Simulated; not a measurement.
# NaAuMg, r2SCAN: a self-consistent calculation at fixed positions

Program: an electronic-structure code (development build), plane waves with its own PAW datasets. The cell is a known structure type with other elements put in, then strained and with its atoms displaced. It was generated, and needn't be a real material.

## Input

Lengths are in Å, energies in eV and positions fractional. Keys for the starting density, mixing and convergence are left out.

```yaml
crystal:
  lattice:
    - [-0.007389, 3.228507, 3.193278]
    - [3.197709, -0.002652, 3.18854]
    - [3.157858, 3.183919, 0.037199]
  atoms:
    - { symbol: Na, position: [0.992728, 0.009482, 0.013869] }
    - { symbol: Au, position: [0.246142, 0.238807, 0.263821] }
    - { symbol: Mg, position: [0.49586, 0.510982, 0.502843] }
kpoints:
  mp_grid: { grid: [5, 5, 5], shift: [0.5, 0.0, 0.5] }
magnetization:
  spin_polarized: false
scf:
  occupations: { method: fermi_dirac, width: 0.041 }
  lower_state_search: "off"
hamiltonian:
  pseudopotentials: { kind: paw }
  xc: r2scan
basis:
  ecutwfc: 500
```

## Result

- Free energy: -16579.1124 eV per cell, -5526.3708 eV per atom (its zero depends on the PAW datasets)
- Energy extrapolated to zero smearing: -16579.1097 eV per cell
- Valence electrons: 38
- k-points at the start of the run: 63
- Spin: not polarised

Electrons near each atom are the smooth valence density's integral over a sphere (radii in Å: Na 1.40, Au 1.40, Mg 1.40). The spheres may overlap, only waves up to 11 Å⁻¹ are summed, and the values aren't ionic charges.

| Atom | Electrons |
|---|---|
| Na 1 | 8.54 |
| Au 2 | 17.97 |
| Mg 3 | 8.95 |

Long-wave Fourier components of the smooth valence density, as its integral over the cell times exp(-iG·r), in electrons:

| h k l | d, Å | Re | Im |
|---|---|---|---|
| 1 0 0 | 3.701 | -0.18 | -13.6 |
| 0 1 0 | 3.694 | 0.48 | -13.6 |
| 1 1 1 | 3.691 | -0.64 | 13.5 |
| 0 0 1 | 3.633 | -1.70 | -14.0 |
| 1 0 1 | 3.207 | 1.68 | 0.56 |
| 0 1 1 | 3.181 | 1.60 | -1.42 |
| 1 1 0 | 3.172 | 1.76 | -1.57 |
| 1 -1 0 | 2.276 | 20.5 | 0.80 |
| 2 1 1 | 2.270 | 20.5 | -0.26 |
| 1 2 1 | 2.258 | 20.3 | -1.06 |
| 1 1 2 | 2.242 | 20.2 | -2.22 |
| 0 1 -1 | 2.240 | 20.2 | 1.16 |
| 1 0 -1 | 2.235 | 20.1 | 1.96 |
| 2 0 1 | 1.944 | -0.17 | 6.47 |

This state isn't known to be the ground state.
